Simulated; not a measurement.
# In2Hg2, r2SCAN: a self-consistent calculation at fixed positions

Program: an electronic-structure code (development build), plane waves with its own PAW datasets. The cell is strained, with displaced atoms. It was generated, and needn't be a real material.

## Input

Lengths are in Å, energies in eV and positions fractional. Keys for the starting density, mixing and convergence are left out.

```yaml
crystal:
  lattice:
    - [3.518351, 2.058645, -4.361854]
    - [-1.79394, 3.215189, 0.031892]
    - [1.799754, 1.119759, 4.438348]
  atoms:
    - { symbol: In, position: [0.053264, 0.550603, 0.427664] }
    - { symbol: In, position: [0.489325, 0.93618, 0.001566] }
    - { symbol: Hg, position: [0.001259, 0.04483, 0.008257] }
    - { symbol: Hg, position: [0.460668, 0.527783, 0.525118] }
kpoints:
  mp_grid: { grid: [3, 5, 4], shift: [0.0, 0.0, 0.0] }
magnetization:
  spin_polarized: false
scf:
  occupations: { method: fermi_dirac }
  lower_state_search: "off"
hamiltonian:
  pseudopotentials: { kind: paw }
  xc: r2scan
basis:
  ecutwfc: 500
```

## Result

- Free energy: -38877.3152 eV per cell, -9719.3288 eV per atom (its zero depends on the PAW datasets)
- Energy extrapolated to zero smearing: -38877.2824 eV per cell
- Valence electrons: 66
- k-points at the start of the run: 31
- Spin: not polarised

Electrons near each atom are the smooth valence density's integral over a sphere (radii in Å: In 1.40, Hg 1.40). The spheres may overlap, only waves up to 11 Å⁻¹ are summed, and the values aren't ionic charges.

| Atom | Electrons |
|---|---|
| In 1 | 11.73 |
| In 2 | 11.41 |
| Hg 3 | 18.69 |
| Hg 4 | 18.83 |

Long-wave Fourier components of the smooth valence density, as the integral over the cell of the density times exp(-iG·r), in electrons:

| h k l | d, Å | Re | Im |
|---|---|---|---|
| 1 0 0 | 5.557 | -0.04 | -8.61 |
| 0 0 1 | 4.576 | 1.21 | -2.78 |
| 1 0 -1 | 4.411 | 13.7 | 13.1 |
| 0 1 0 | 3.680 | -0.59 | 4.69 |
| 1 1 0 | 3.096 | 12.0 | -1.51 |
| 1 -1 0 | 3.041 | 8.88 | 11.3 |
| 1 0 1 | 3.031 | 10.0 | -0.97 |
| 0 1 1 | 2.916 | 37.1 | -4.20 |
| 2 0 -1 | 2.889 | 6.58 | 0.66 |
| 1 -1 -1 | 2.849 | 0.93 | -3.73 |
| 0 1 -1 | 2.822 | 35.0 | -5.01 |
| 1 1 -1 | 2.803 | -3.13 | -15.0 |
| 2 0 0 | 2.778 | 34.4 | 1.99 |
| 1 0 -2 | 2.455 | -2.61 | -10.8 |

This state isn't known to be the ground state.
